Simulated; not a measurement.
# Ir7Ti7, a composed functional: a self-consistent calculation at fixed positions

Program: an electronic-structure code (development build), plane waves with its own PAW datasets. The cell is a slab in vacuum. It was generated, and needn't be a real material.

## Input

Lengths are in Å, energies in eV and positions fractional. Keys for the starting density, mixing and convergence are left out.

```yaml
crystal:
  lattice:
    - [2.923069, 0.0, 0.0]
    - [0.141217, 3.452556, 0.0]
    - [0.0, 0.0, 36.60298623]
  atoms:
    - { symbol: Ir, position: [0.984763, 0.01726, 0.27742402] }
    - { symbol: Ir, position: [0.029053, 0.078768, 0.36243162] }
    - { symbol: Ir, position: [0.028199, 0.016001, 0.43600506] }
    - { symbol: Ir, position: [0.087342, 0.024082, 0.51705447] }
    - { symbol: Ir, position: [0.967464, 0.027066, 0.60354173] }
    - { symbol: Ir, position: [0.015652, 0.020221, 0.67695516] }
    - { symbol: Ir, position: [0.031708, 0.053577, 0.76777851] }
    - { symbol: Ti, position: [0.504461, 0.465792, 0.23222149] }
    - { symbol: Ti, position: [0.537829, 0.523514, 0.31806492] }
    - { symbol: Ti, position: [0.578298, 0.515658, 0.40621011] }
    - { symbol: Ti, position: [0.596434, 0.566488, 0.47678006] }
    - { symbol: Ti, position: [0.528913, 0.514036, 0.56137774] }
    - { symbol: Ti, position: [0.549193, 0.561497, 0.64676326] }
    - { symbol: Ti, position: [0.518613, 0.601058, 0.72649683] }
kpoints:
  mp_grid: { grid: [6, 5, 1], shift: [0.0, 0.0, 0.0] }
magnetization:
  spin_polarized: false
scf:
  occupations: { method: gaussian, width: 0.0116 }
  lower_state_search: "off"
hamiltonian:
  pseudopotentials: { kind: paw }
  xc:
    exchange: { pbe: { weight: 1.0, kappa: 1.155, mu: 0.1081 } }
    correlation: pbesol
efield:
  axis: 3
  dipole_correction: true
basis:
  ecutwfc: 420
```

## Result

- Free energy: -99724.4938 eV per cell, -7123.1781 eV per atom (its zero depends on the PAW datasets)
- Energy extrapolated to zero smearing: -99724.4929 eV per cell
- Valence electrons: 203
- k-points at the start of the run: 16
- Spin: not polarised

Electrons near each atom are the smooth valence density's integral over a sphere (radii in Å: Ir 1.40, Ti 1.40). The spheres may overlap, only waves up to 11 Å⁻¹ are summed, and the values aren't ionic charges.

| Atom | Electrons |
|---|---|
| Ir 1 | 16.00 |
| Ir 2 | 16.05 |
| Ir 3 | 16.41 |
| Ir 4 | 16.04 |
| Ir 5 | 16.09 |
| Ir 6 | 16.27 |
| Ir 7 | 15.74 |
| Ti 8 | 10.70 |
| Ti 9 | 11.08 |
| Ti 10 | 11.62 |
| Ti 11 | 11.33 |
| Ti 12 | 11.05 |
| Ti 13 | 11.55 |
| Ti 14 | 10.98 |

Long-wave Fourier components of the smooth valence density, as the integral over the cell of the density times exp(-iG·r), in electrons:

| h k l | d, Å | Re | Im |
|---|---|---|---|
| 0 0 1 | 36.603 | -111 | 2.60 |
| 0 0 2 | 18.302 | -21.9 | 2.55 |
| 0 0 3 | 12.201 | 27.7 | -5.53 |
| 0 0 4 | 9.151 | 17.6 | 3.19 |
| 0 0 5 | 7.321 | -3.91 | -6.04 |
| 0 0 6 | 6.101 | -17.1 | 9.01 |
| 0 0 7 | 5.229 | -3.64 | 1.43 |
| 0 0 8 | 4.575 | 11.3 | -12.8 |
| 0 0 9 | 4.067 | 9.75 | 6.00 |
| 0 0 10 | 3.660 | -7.81 | 5.65 |
| 0 1 0 | 3.453 | 23.0 | -4.25 |
| 0 1 1 | 3.437 | -19.5 | 11.0 |
| 0 1 -1 | 3.437 | -6.17 | -10.3 |
| 0 1 2 | 3.393 | 3.41 | 5.64 |

This state isn't known to be the ground state.
